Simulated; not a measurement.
# Sb4Os2, r2SCAN: a self-consistent calculation at fixed positions

Program: an electronic-structure code (development build), plane waves with its own PAW datasets. The cell is strained, with displaced atoms. It was generated, and needn't be a real material.

## Input

Lengths are in Å, energies in eV and positions fractional. Keys for the starting density, mixing and convergence are left out.

```yaml
crystal:
  lattice:
    - [6.015984, 0.076674, -0.034156]
    - [0.086284, 6.864376, 0.037725]
    - [-0.018465, 0.018123, 3.237669]
  atoms:
    - { symbol: Sb, position: [0.148232, 0.380843, 0.999467] }
    - { symbol: Sb, position: [0.787277, 0.658249, 0.984293] }
    - { symbol: Sb, position: [0.674916, 0.114656, 0.528522] }
    - { symbol: Sb, position: [0.289379, 0.867571, 0.471672] }
    - { symbol: Os, position: [0.974263, 0.013674, 0.942695] }
    - { symbol: Os, position: [0.517558, 0.534898, 0.567183] }
kpoints:
  mp_grid: { grid: [3, 3, 6], shift: [0.0, 0.0, 0.5] }
magnetization:
  spin_polarized: false
scf:
  occupations: { method: cold, width: 0.055 }
  lower_state_search: "off"
hamiltonian:
  pseudopotentials: { kind: paw }
  xc: r2scan
basis:
  ecutwfc: 500
```

## Result

- Free energy: -48789.5198 eV per cell, -8131.5866 eV per atom (its zero depends on the PAW datasets)
- Energy extrapolated to zero smearing: -48789.5198 eV per cell
- Valence electrons: 92
- k-points at the start of the run: 27
- Spin: not polarised

Electrons near each atom are the smooth valence density's integral over a sphere (radii in Å: Sb 1.40, Os 1.40). The spheres may overlap, only waves up to 11 Å⁻¹ are summed, and the values aren't ionic charges.

| Atom | Electrons |
|---|---|
| Sb 1 | 13.08 |
| Sb 2 | 13.53 |
| Sb 3 | 13.39 |
| Sb 4 | 13.23 |
| Os 5 | 15.14 |
| Os 6 | 15.02 |

Long-wave Fourier components of the smooth valence density, as its integral over the cell times exp(-iG·r), in electrons:

| h k l | d, Å | Re | Im |
|---|---|---|---|
| 0 1 0 | 6.862 | 2.22 | 5.01 |
| 1 0 0 | 6.014 | 1.54 | 4.97 |
| 1 1 0 | 4.581 | 11.2 | -3.34 |
| 1 -1 0 | 4.467 | 12.5 | 6.23 |
| 0 2 0 | 3.431 | 16.5 | -5.39 |
| 0 0 1 | 3.237 | 0.50 | 8.60 |
| 1 2 0 | 3.013 | 32.0 | 7.83 |
| 2 0 0 | 3.007 | -5.92 | -6.54 |
| 1 -2 0 | 2.948 | -31.5 | -7.28 |
| 0 1 1 | 2.941 | -6.13 | -2.64 |
| 0 1 -1 | 2.915 | -7.92 | -1.05 |
| 1 0 -1 | 2.865 | 33.6 | 3.13 |
| 1 0 1 | 2.837 | 24.3 | 1.87 |
| 2 1 0 | 2.780 | -18.1 | 0.30 |

This state isn't known to be the ground state.
